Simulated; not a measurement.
# Bi2O4Br2NaSr, r2SCAN: a self-consistent calculation at fixed positions

Program: an electronic-structure code (development build), plane waves with its own PAW datasets. The cell is a crystal's, with a point defect. It was generated, and needn't be a real material.

## Input

Lengths are in Å, energies in eV and positions fractional. Keys for the starting density, mixing and convergence are left out.

```yaml
crystal:
  lattice:
    - [5.622787, 0.030084, -0.062382]
    - [2.777947, -6.155127, -0.038912]
    - [0.061066, -0.006799, -5.453087]
  atoms:
    - { symbol: Bi, position: [0.085366, 0.840563, 0.753839] }
    - { symbol: Bi, position: [0.92258, 0.164657, 0.258758] }
    - { symbol: O, position: [0.253005, 0.995743, 0.995282] }
    - { symbol: O, position: [0.74238, 0.003149, 0.504635] }
    - { symbol: O, position: [0.755515, 0.998216, 0.989628] }
    - { symbol: O, position: [0.245055, 0.004279, 0.485539] }
    - { symbol: Br, position: [0.750443, 0.508336, 0.749408] }
    - { symbol: Br, position: [0.25253, 0.492127, 0.252162] }
    - { symbol: Na, position: [0.390149, 0.207977, 0.7504] }
    - { symbol: Sr, position: [0.596768, 0.794005, 0.250991] }
kpoints:
  mp_grid: { grid: [4, 3, 4], shift: [0.0, 0.0, 0.5] }
magnetization:
  spin_polarized: false
scf:
  occupations: { method: fermi_dirac, width: 0.0319 }
  lower_state_search: "off"
hamiltonian:
  pseudopotentials: { kind: paw }
  xc: r2scan
basis:
  ecutwfc: 500
```

## Result

- Free energy: -37731.3832 eV per cell, -3773.1383 eV per atom (its zero depends on the PAW datasets)
- Energy extrapolated to zero smearing: -37731.3731 eV per cell
- Valence electrons: 87
- k-points at the start of the run: 24
- Spin: not polarised

Electrons near each atom are the smooth valence density's integral over a sphere (radii in Å: Bi 1.40, O 0.95, Br 1.40, Na 1.40, Sr 1.40). The spheres may overlap, only waves up to 11 Å⁻¹ are summed, and the values aren't ionic charges.

| Atom | Electrons |
|---|---|
| Bi 1 | 12.80 |
| Bi 2 | 12.79 |
| O 3 | 5.70 |
| O 4 | 5.66 |
| O 5 | 5.67 |
| O 6 | 5.72 |
| Br 7 | 6.12 |
| Br 8 | 6.11 |
| Na 9 | 8.38 |
| Sr 10 | 8.22 |

Long-wave Fourier components of the smooth valence density, as its integral over the cell times exp(-iG·r), in electrons:

| h k l | d, Å | Re | Im |
|---|---|---|---|
| 0 1 0 | 6.170 | 28.7 | -0.47 |
| 0 0 1 | 5.452 | -0.47 | 0.66 |
| 1 0 0 | 5.137 | 7.83 | -1.31 |
| 1 1 0 | 5.095 | 7.48 | -0.87 |
| 0 1 1 | 4.091 | -4.51 | 1.76 |
| 0 1 -1 | 4.080 | 4.37 | 0.35 |
| 1 0 1 | 3.775 | 8.32 | -1.31 |
| 1 1 1 | 3.763 | -9.78 | -0.76 |
| 1 0 -1 | 3.703 | -8.47 | 0.62 |
| 1 1 -1 | 3.683 | 9.87 | 1.44 |
| 1 -1 0 | 3.337 | 5.42 | -1.39 |
| 1 2 0 | 3.303 | 5.75 | 1.67 |
| 0 2 0 | 3.085 | 7.17 | -0.76 |
| 1 -1 1 | 2.860 | 29.7 | 0.39 |

This state isn't known to be the ground state.
